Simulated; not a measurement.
# Si2Mo2PrC, r2SCANh: a self-consistent calculation at fixed positions

Program: an electronic-structure code (development build), plane waves with its own PAW datasets. The cell matches entry 8102954 of the Crystallography Open Database, at 0.994 times its volume per atom.

## Input

Lengths are in Å, energies in eV and positions fractional. Keys for the starting density, mixing and convergence are left out.

```yaml
crystal:
  lattice:
    - [4.205642, 0.0, 0.0]
    - [0.0, 4.205642, 0.0]
    - [0.0, 0.0, 5.398699]
  atoms:
    - { symbol: Si, position: [0.5, 0.5, 0.2788] }
    - { symbol: Si, position: [0.5, 0.5, 0.7212] }
    - { symbol: Mo, position: [0.0, 0.5, 0.0], spin: 2.0 }
    - { symbol: Mo, position: [0.5, 0.0, 0.0], spin: -2.0 }
    - { symbol: Pr, position: [0.0, 0.0, 0.5], spin: 2.0 }
    - { symbol: C, position: [0.0, 0.0, 0.0] }
kpoints:
  mp_grid: { grid: [3, 3, 2], shift: [0, 0, 0] }
magnetization:
  spin_polarized: true
scf:
  occupations: { method: methfessel_paxton, width: 0.0613 }
hamiltonian:
  pseudopotentials: { kind: paw }
  xc: r2scanh
basis:
  ecutwfc: 500
```

## Result

The hybrid ran on the mesh above. Its free energy and density were then corrected to a 4×4×4 mesh, by adding the change that an r2SCAN run showed between the two meshes.

- Free energy: -18415.1004 eV per cell, -3069.1834 eV per atom (its zero depends on the PAW datasets)
- Valence electrons: 53
- Spin: collinear
- Total spin moment of the cell: about 2.4 μB

Electrons near each atom are the smooth valence density's integral over a sphere (radii in Å: Si 1.40, Mo 1.40, Pr 1.40, C 1.06). The spheres may overlap, only waves up to 11 Å⁻¹ are summed, and the values aren't ionic charges. The spin moments are the program's own, from other spheres that don't overlap.

| Atom | Electrons | Spin moment, μB |
|---|---|---|
| Si 1 | 3.68 | -0.01 |
| Si 2 | 3.68 | -0.01 |
| Mo 3 | 13.00 | 0.04 |
| Mo 4 | 13.01 | -0.07 |
| Pr 5 | 10.43 | 1.98 |
| C 6 | 4.00 | -0.01 |

Long-wave Fourier components of the smooth valence density, as its integral over the cell times exp(-iG·r), in electrons:

| h k l | d, Å | Re | Im |
|---|---|---|---|
| 0 0 1 | 5.399 | 15.7 | 0.00 |
| 0 1 0 | 4.206 | 6.92 | 0.00 |
| 1 0 0 | 4.206 | 6.93 | 0.00 |
| 0 1 1 | 3.318 | -3.33 | 0.00 |
| 0 1 -1 | 3.318 | -3.33 | 0.00 |
| 1 0 1 | 3.318 | -3.36 | 0.00 |
| 1 0 -1 | 3.318 | -3.36 | 0.00 |
| 1 1 0 | 2.974 | -5.35 | 0.00 |
| 1 -1 0 | 2.974 | -5.35 | 0.00 |
| 0 0 2 | 2.699 | 18.9 | 0.00 |
| 1 1 1 | 2.605 | -15.7 | 0.00 |
| 1 1 -1 | 2.605 | -15.7 | 0.00 |
| 1 -1 1 | 2.605 | -15.7 | 0.00 |
| 1 -1 -1 | 2.605 | -15.7 | 0.00 |

This state isn't known to be the ground state. A hybrid can settle in a wrong state on a partly filled d or f shell, so these values are doubtful.
